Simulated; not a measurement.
# Sr2Mo2O7, PBE: a self-consistent calculation at fixed positions

Program: an electronic-structure code (development build), plane waves with its own PAW datasets. The cell is a crystal's, with a point defect. It was generated, and needn't be a real material.

## Input

Lengths are in Å, energies in eV and positions fractional. Keys for the starting density, mixing and convergence are left out.

```yaml
crystal:
  lattice:
    - [-0.037778, 5.235654, -0.037762]
    - [5.194404, -0.037778, -0.063187]
    - [2.648777, 2.641049, -5.880752]
  atoms:
    - { symbol: Sr, position: [0.865851, 0.616942, 0.748162] }
    - { symbol: Sr, position: [0.136436, 0.368042, 0.251332] }
    - { symbol: Mo, position: [0.385109, 0.121554, 0.748762] }
    - { symbol: Mo, position: [0.614849, 0.883025, 0.243199] }
    - { symbol: O, position: [0.145988, 0.269306, 0.921595] }
    - { symbol: O, position: [0.788331, 0.937592, 0.407559] }
    - { symbol: O, position: [0.435098, 0.806263, 0.913887] }
    - { symbol: O, position: [0.302144, 0.654243, 0.413178] }
    - { symbol: O, position: [0.841588, 0.718292, 0.09005] }
    - { symbol: O, position: [0.221685, 0.065972, 0.585468] }
    - { symbol: O, position: [0.68927, 0.347863, 0.585168] }
kpoints:
  mp_grid: { grid: [4, 4, 3], shift: [0.5, 0.5, 0.5] }
magnetization:
  spin_polarized: false
scf:
  occupations: { method: fermi_dirac, width: 0.1139 }
  lower_state_search: "off"
hamiltonian:
  pseudopotentials: { kind: paw }
  xc: pbe
total_charge: -1
basis:
  ecutwfc: 420
```

## Result

- Free energy: -20968.4550 eV per cell, -1906.2232 eV per atom (its zero depends on the PAW datasets)
- Energy extrapolated to zero smearing: -20968.3293 eV per cell
- Valence electrons: 91
- k-points at the start of the run: 24
- Spin: not polarised

Electrons near each atom are the smooth valence density's integral over a sphere (radii in Å: Sr 1.40, Mo 1.40, O 0.95). The spheres may overlap, only waves up to 11 Å⁻¹ are summed, and the values aren't ionic charges.

| Atom | Electrons |
|---|---|
| Sr 1 | 8.16 |
| Sr 2 | 8.19 |
| Mo 3 | 15.19 |
| Mo 4 | 14.25 |
| O 5 | 5.78 |
| O 6 | 5.78 |
| O 7 | 5.90 |
| O 8 | 5.88 |
| O 9 | 5.81 |
| O 10 | 5.82 |
| O 11 | 5.94 |

Long-wave Fourier components of the smooth valence density, as its integral over the cell times exp(-iG·r), in electrons:

| h k l | d, Å | Re | Im |
|---|---|---|---|
| 0 0 1 | 5.829 | -4.31 | 2.11 |
| 1 0 1 | 4.802 | 11.5 | -3.93 |
| 0 1 1 | 4.787 | 11.5 | 4.74 |
| 1 0 0 | 4.749 | -6.94 | -2.01 |
| 0 1 0 | 4.701 | 9.57 | 4.16 |
| 1 -1 0 | 3.714 | 2.62 | 3.21 |
| 1 1 1 | 3.660 | -2.78 | -4.44 |
| 0 1 2 | 3.148 | -8.78 | 3.03 |
| 1 -1 -1 | 3.142 | -25.6 | 5.83 |
| 1 0 2 | 3.142 | 13.5 | -4.03 |
| 1 1 2 | 3.139 | 22.5 | -0.79 |
| 1 -1 1 | 3.122 | 31.0 | 1.52 |
| 1 0 -1 | 3.098 | -6.50 | 1.28 |
| 0 1 -1 | 3.075 | -14.1 | 3.29 |

This state isn't known to be the ground state.
